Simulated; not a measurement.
# In2Co3S2, PBE: a self-consistent calculation at fixed positions

Program: an electronic-structure code (development build), plane waves with its own PAW datasets. The cell is disordered. It was generated, and needn't be a real material.

## Input

Lengths are in Å, energies in eV and positions fractional. Keys for the starting density, mixing and convergence are left out.

```yaml
crystal:
  lattice:
    - [4.108819, 0.123419, 0.362945]
    - [0.477379, 5.738247, 0.725022]
    - [-0.08667, 0.220506, 5.007294]
  atoms:
    - { symbol: In, position: [0.350241, 0.049691, 0.348992] }
    - { symbol: Co, position: [0.890928, 0.758186, 0.523549] }
    - { symbol: Co, position: [0.390143, 0.800923, 0.858665] }
    - { symbol: Co, position: [0.386624, 0.515029, 0.315786] }
    - { symbol: S, position: [0.935307, 0.529261, 0.991474] }
    - { symbol: S, position: [0.873294, 0.971278, 0.05503] }
    - { symbol: In, position: [0.484583, 0.319579, 0.836268] }
kpoints:
  mp_grid: { grid: [5, 3, 4], shift: [0.0, 0.0, 0.0] }
magnetization:
  spin_polarized: false
scf:
  occupations: { method: fermi_dirac }
  lower_state_search: "off"
hamiltonian:
  pseudopotentials: { kind: paw }
  xc: pbe
basis:
  ecutwfc: 420
```

## Result

- Free energy: -28374.7253 eV per cell, -4053.5322 eV per atom (its zero depends on the PAW datasets)
- Energy extrapolated to zero smearing: -28374.5571 eV per cell
- Valence electrons: 89
- k-points at the start of the run: 31
- Spin: not polarised

Electrons near each atom are the smooth valence density's integral over a sphere (radii in Å: In 1.40, Co 1.39, S 1.32). The spheres may overlap, only waves up to 11 Å⁻¹ are summed, and the values aren't ionic charges.

| Atom | Electrons |
|---|---|
| In 1 | 11.60 |
| Co 2 | 16.46 |
| Co 3 | 16.56 |
| Co 4 | 16.43 |
| S 5 | 5.38 |
| S 6 | 5.42 |
| In 7 | 11.58 |

Long-wave Fourier components of the smooth valence density, as its integral over the cell times exp(-iG·r), in electrons:

| h k l | d, Å | Re | Im |
|---|---|---|---|
| 0 1 0 | 5.686 | -4.02 | 20.1 |
| 0 0 1 | 4.936 | -3.73 | -0.68 |
| 1 0 0 | 4.090 | -19.5 | -13.7 |
| 0 1 1 | 4.062 | -5.91 | -2.95 |
| 1 1 0 | 3.513 | 2.54 | 11.1 |
| 0 1 -1 | 3.464 | 6.83 | -12.0 |
| 1 0 1 | 3.234 | -15.6 | -4.29 |
| 1 -1 0 | 3.156 | 8.16 | -7.48 |
| 1 1 1 | 3.079 | 15.4 | -13.2 |
| 1 0 -1 | 3.071 | -2.81 | -2.88 |
| 0 2 0 | 2.843 | -4.42 | 7.67 |
| 1 -1 -1 | 2.719 | -19.2 | 20.3 |
| 1 1 -1 | 2.685 | 3.83 | -11.8 |
| 0 2 1 | 2.654 | -15.7 | -19.2 |

This state isn't known to be the ground state.
